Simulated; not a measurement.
# Cs2Cl6Tl2, a composed functional: a self-consistent calculation at fixed positions

Program: an electronic-structure code (development build), plane waves with its own PAW datasets. The cell is a known structure type with other elements put in, then strained and with its atoms displaced. It was generated, and needn't be a real material.

## Input

Lengths are in Å, energies in eV and positions fractional. Keys for the starting density, mixing and convergence are left out.

```yaml
crystal:
  lattice:
    - [7.680889, 0.144527, -0.094256]
    - [-3.715281, 6.605068, 0.023152]
    - [-0.080647, -0.023688, 6.768917]
  atoms:
    - { symbol: Cs, position: [0.649818, 0.290757, 0.243096] }
    - { symbol: Cs, position: [0.30937, 0.657478, 0.754274] }
    - { symbol: Cl, position: [0.163062, 0.831122, 0.262269] }
    - { symbol: Cl, position: [0.321784, 0.171274, 0.744136] }
    - { symbol: Cl, position: [0.148332, 0.331549, 0.25289] }
    - { symbol: Cl, position: [0.841796, 0.155584, 0.745351] }
    - { symbol: Cl, position: [0.673385, 0.833436, 0.228217] }
    - { symbol: Cl, position: [0.855333, 0.653517, 0.759385] }
    - { symbol: Tl, position: [0.010294, 0.996378, 0.000585] }
    - { symbol: Tl, position: [0.997249, 0.002046, 0.478954] }
kpoints:
  mp_grid: { grid: [3, 3, 3], shift: [0.0, 0.5, 0.0] }
magnetization:
  spin_polarized: false
scf:
  occupations: { method: cold, width: 0.0294 }
  lower_state_search: "off"
hamiltonian:
  pseudopotentials: { kind: paw }
  xc: { exchange: r2scan, correlation: pbesol }
basis:
  ecutwfc: 500
```

## Result

- Free energy: -40871.3991 eV per cell, -4087.1399 eV per atom (its zero depends on the PAW datasets)
- Energy extrapolated to zero smearing: -40871.3990 eV per cell
- Valence electrons: 86
- k-points at the start of the run: 14
- Spin: not polarised

Electrons near each atom are the smooth valence density's integral over a sphere (radii in Å: Cs 1.40, Cl 1.28, Tl 1.40). The spheres may overlap, only waves up to 11 Å⁻¹ are summed, and the values aren't ionic charges.

| Atom | Electrons |
|---|---|
| Cs 1 | 6.67 |
| Cs 2 | 6.67 |
| Cl 3 | 6.22 |
| Cl 4 | 6.21 |
| Cl 5 | 6.21 |
| Cl 6 | 6.21 |
| Cl 7 | 6.21 |
| Cl 8 | 6.19 |
| Tl 9 | 11.18 |
| Tl 10 | 11.19 |

Long-wave Fourier components of the smooth valence density, as its integral over the cell times exp(-iG·r), in electrons:

| h k l | d, Å | Re | Im |
|---|---|---|---|
| 0 0 1 | 6.767 | 0.80 | -1.36 |
| 1 0 0 | 6.764 | 24.2 | -1.61 |
| 0 1 0 | 6.674 | 22.6 | -0.90 |
| 1 -1 0 | 6.548 | 19.6 | -0.11 |
| 1 0 -1 | 4.843 | -2.07 | 0.35 |
| 0 1 -1 | 4.767 | 0.30 | 4.30 |
| 1 -1 -1 | 4.747 | -0.28 | 0.18 |
| 0 1 1 | 4.737 | -0.71 | -1.96 |
| 1 0 1 | 4.727 | 0.90 | 0.97 |
| 1 -1 1 | 4.666 | 1.15 | -1.35 |
| 1 1 0 | 3.913 | 16.4 | 2.18 |
| 2 -1 0 | 3.838 | 16.0 | -0.46 |
| 1 -2 0 | 3.788 | 16.1 | 0.05 |
| 1 1 -1 | 3.414 | -0.98 | 0.68 |

This state isn't known to be the ground state.
